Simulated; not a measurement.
# As2Si2La, PBE: a self-consistent calculation at fixed positions

Program: an electronic-structure code (development build), plane waves with its own PAW datasets. The cell is a known structure type with other elements put in, then strained and with its atoms displaced. It was generated, and needn't be a real material.

## Input

Lengths are in Å, energies in eV and positions fractional. Keys for the starting density, mixing and convergence are left out.

```yaml
crystal:
  lattice:
    - [0.022051, 4.312176, -0.007844]
    - [4.359724, 0.022051, -0.052956]
    - [2.254322, 2.176509, -5.171381]
  atoms:
    - { symbol: As, position: [0.733054, 0.215868, 0.524089] }
    - { symbol: As, position: [0.228802, 0.758336, 0.481916] }
    - { symbol: Si, position: [0.36145, 0.371004, 0.257155] }
    - { symbol: Si, position: [0.646333, 0.671613, 0.709148] }
    - { symbol: La, position: [0.03426, 0.992262, 0.001437] }
kpoints:
  mp_grid: { grid: [5, 5, 4], shift: [0.0, 0.5, 0.0] }
magnetization:
  spin_polarized: false
scf:
  occupations: { method: fermi_dirac, width: 0.053 }
  lower_state_search: "off"
hamiltonian:
  pseudopotentials: { kind: paw }
  xc: pbe
basis:
  ecutwfc: 420
```

## Result

- Free energy: -17233.7341 eV per cell, -3446.7468 eV per atom (its zero depends on the PAW datasets)
- Energy extrapolated to zero smearing: -17233.7147 eV per cell
- Valence electrons: 49
- k-points at the start of the run: 51
- Spin: not polarised

Electrons near each atom are the smooth valence density's integral over a sphere (radii in Å: As 1.40, Si 1.40, La 1.40). The spheres may overlap, only waves up to 11 Å⁻¹ are summed, and the values aren't ionic charges.

| Atom | Electrons |
|---|---|
| As 1 | 14.44 |
| As 2 | 14.38 |
| Si 3 | 3.44 |
| Si 4 | 3.73 |
| La 5 | 8.24 |

Long-wave Fourier components of the smooth valence density, as its integral over the cell times exp(-iG·r), in electrons:

| h k l | d, Å | Re | Im |
|---|---|---|---|
| 0 0 1 | 5.140 | -18.8 | 0.33 |
| 0 1 1 | 4.048 | 3.13 | 0.33 |
| 1 0 1 | 3.981 | -0.28 | -1.94 |
| 0 1 0 | 3.978 | 6.74 | 0.86 |
| 1 0 0 | 3.971 | 3.64 | -1.19 |
| 1 1 1 | 3.081 | -13.7 | -4.61 |
| 1 -1 0 | 3.050 | -13.9 | -1.61 |
| 0 1 2 | 2.726 | 2.06 | 0.09 |
| 1 0 2 | 2.687 | 9.41 | -0.09 |
| 1 0 -1 | 2.678 | 6.57 | -0.53 |
| 1 1 2 | 2.666 | 21.1 | 2.42 |
| 0 1 -1 | 2.662 | -0.53 | -0.62 |
| 1 -1 -1 | 2.640 | 21.2 | 0.25 |
| 1 1 0 | 2.620 | 20.4 | 3.19 |

This state isn't known to be the ground state.
